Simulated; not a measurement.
# C2NH5, a composed functional: a self-consistent calculation at fixed positions

Program: an electronic-structure code (development build), plane waves with its own PAW datasets. The system is an isolated atom, molecule or cluster in a periodic box.

## Input

Lengths are in Å, energies in eV and positions fractional. Keys for the starting density, mixing and convergence are left out.

```yaml
crystal:
  lattice:
    - [14.689909, 0.0, 0.0]
    - [0.0, 14.374825, 0.0]
    - [0.0, 0.0, 12.870107]
  atoms:
    - { symbol: C, position: [0.58061609, 0.458328592, 0.501436846] }
    - { symbol: "N", position: [0.48370873, 0.475107386, 0.525203906] }
    - { symbol: C, position: [0.450190234, 0.556040529, 0.523374285] }
    - { symbol: H, position: [0.597005802, 0.501953257, 0.433278815] }
    - { symbol: H, position: [0.589849462, 0.387924378, 0.479442382] }
    - { symbol: H, position: [0.620396225, 0.477055416, 0.566721185] }
    - { symbol: H, position: [0.379603775, 0.565524032, 0.542243998] }
    - { symbol: H, position: [0.489962313, 0.612075622, 0.497550845] }
kpoints:
  mp_grid: { grid: [1, 1, 1], shift: [0, 0, 0] }
magnetization:
  spin_polarized: false
scf:
  occupations: { method: fixed }
hamiltonian:
  pseudopotentials: { kind: paw }
  xc:
    exchange: pbe
    correlation: pbe
    exx: { coeff: 0.412, omega: 0.266 }
basis:
  ecutwfc: 420
```

## Result

- Free energy: -965.1692 eV per cell, -120.6462 eV per atom (its zero depends on the PAW datasets)
- Valence electrons: 18
- k-points at the start of the run: 1
- Spin: not polarised

Electrons near each atom are the smooth valence density's integral over a sphere (radii in Å: C 1.06, N 1.02, H 0.66). The spheres may overlap, only waves up to 11 Å⁻¹ are summed, and the values aren't ionic charges.

| Atom | Electrons |
|---|---|
| C 1 | 4.74 |
| N 2 | 5.42 |
| C 3 | 4.87 |
| H 4 | 0.87 |
| H 5 | 0.93 |
| H 6 | 0.92 |
| H 7 | 0.90 |
| H 8 | 0.94 |

Long-wave Fourier components of the smooth valence density, as its integral over the cell times exp(-iG·r), in electrons:

| h k l | d, Å | Re | Im |
|---|---|---|---|
| 1 0 0 | 14.690 | -16.1 | 1.14 |
| 0 1 0 | 14.375 | -16.6 | -0.28 |
| 0 0 1 | 12.870 | -17.2 | 1.52 |
| 1 1 0 | 10.274 | 16.3 | -0.91 |
| 1 -1 0 | 10.274 | 13.4 | -1.26 |
| 1 0 1 | 9.680 | 15.8 | -2.44 |
| 1 0 -1 | 9.680 | 15.0 | 0.33 |
| 0 1 1 | 9.588 | 15.8 | -1.17 |
| 0 1 -1 | 9.588 | 16.0 | 1.72 |
| 1 1 1 | 8.029 | -15.9 | 2.25 |
| 1 1 -1 | 8.029 | -15.4 | -0.59 |
| 1 -1 1 | 8.029 | -13.3 | 2.39 |
| 1 -1 -1 | 8.029 | -12.3 | -0.04 |
| 2 0 0 | 7.345 | 11.3 | -1.46 |

This state isn't known to be the ground state.
